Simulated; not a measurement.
# Bi4Nd2Au2, PBE: a self-consistent calculation at fixed positions

Program: an electronic-structure code (development build), plane waves with its own PAW datasets. The cell is strained, with displaced atoms. It was generated, and needn't be a real material.

## Input

Lengths are in Å, energies in eV and positions fractional. Keys for the starting density, mixing and convergence are left out.

```yaml
crystal:
  lattice:
    - [4.689967, 0.016272, -3.7e-05]
    - [0.016272, 4.645047, 0.00045]
    - [-7.9e-05, 0.000964, 9.938681]
  atoms:
    - { symbol: Bi, position: [0.240028, 0.298174, 0.837719] }
    - { symbol: Bi, position: [0.690958, 0.738973, 0.198154] }
    - { symbol: Nd, position: [0.7257, 0.719899, 0.769787] }
    - { symbol: Nd, position: [0.294631, 0.246795, 0.237517] }
    - { symbol: Bi, position: [0.771488, 0.232849, 0.489183] }
    - { symbol: Bi, position: [0.232919, 0.755271, 0.49587] }
    - { symbol: Au, position: [0.69675, 0.251906, 0.993959] }
    - { symbol: Au, position: [0.224625, 0.801907, 0.001855] }
kpoints:
  mp_grid: { grid: [4, 4, 2], shift: [0.0, 0.5, 0.0] }
magnetization:
  spin_polarized: false
scf:
  occupations: { method: fermi_dirac }
  lower_state_search: "off"
hamiltonian:
  pseudopotentials: { kind: paw }
  xc: pbe
basis:
  ecutwfc: 420
```

## Result

- Free energy: -90547.2905 eV per cell, -11318.4113 eV per atom (its zero depends on the PAW datasets)
- Energy extrapolated to zero smearing: -90546.6746 eV per cell
- Valence electrons: 126
- k-points at the start of the run: 16
- Spin: not polarised

Electrons near each atom are the smooth valence density's integral over a sphere (radii in Å: Bi 1.40, Nd 1.40, Au 1.40). The spheres may overlap, only waves up to 11 Å⁻¹ are summed, and the values aren't ionic charges.

| Atom | Electrons |
|---|---|
| Bi 1 | 13.01 |
| Bi 2 | 12.93 |
| Nd 3 | 11.52 |
| Nd 4 | 11.59 |
| Bi 5 | 12.85 |
| Bi 6 | 12.85 |
| Au 7 | 17.92 |
| Au 8 | 17.89 |

Long-wave Fourier components of the smooth valence density, as its integral over the cell times exp(-iG·r), in electrons:

| h k l | d, Å | Re | Im |
|---|---|---|---|
| 0 0 1 | 9.939 | 22.6 | -2.26 |
| 0 0 2 | 4.969 | 20.1 | 7.20 |
| 1 0 0 | 4.690 | -7.55 | -1.19 |
| 0 1 0 | 4.645 | 0.54 | -0.47 |
| 1 0 -1 | 4.241 | -6.62 | -7.57 |
| 1 0 1 | 4.241 | -6.01 | 2.57 |
| 0 1 1 | 4.208 | 1.80 | -6.36 |
| 0 1 -1 | 4.208 | 0.14 | 1.75 |
| 1 0 -2 | 3.411 | -2.54 | -5.73 |
| 1 0 2 | 3.411 | 13.6 | -0.96 |
| 0 1 2 | 3.394 | 20.1 | -5.83 |
| 0 1 -2 | 3.393 | -3.82 | -1.09 |
| 0 0 3 | 3.313 | -12.2 | 4.54 |
| 1 1 0 | 3.312 | 11.8 | 0.14 |

This state isn't known to be the ground state.
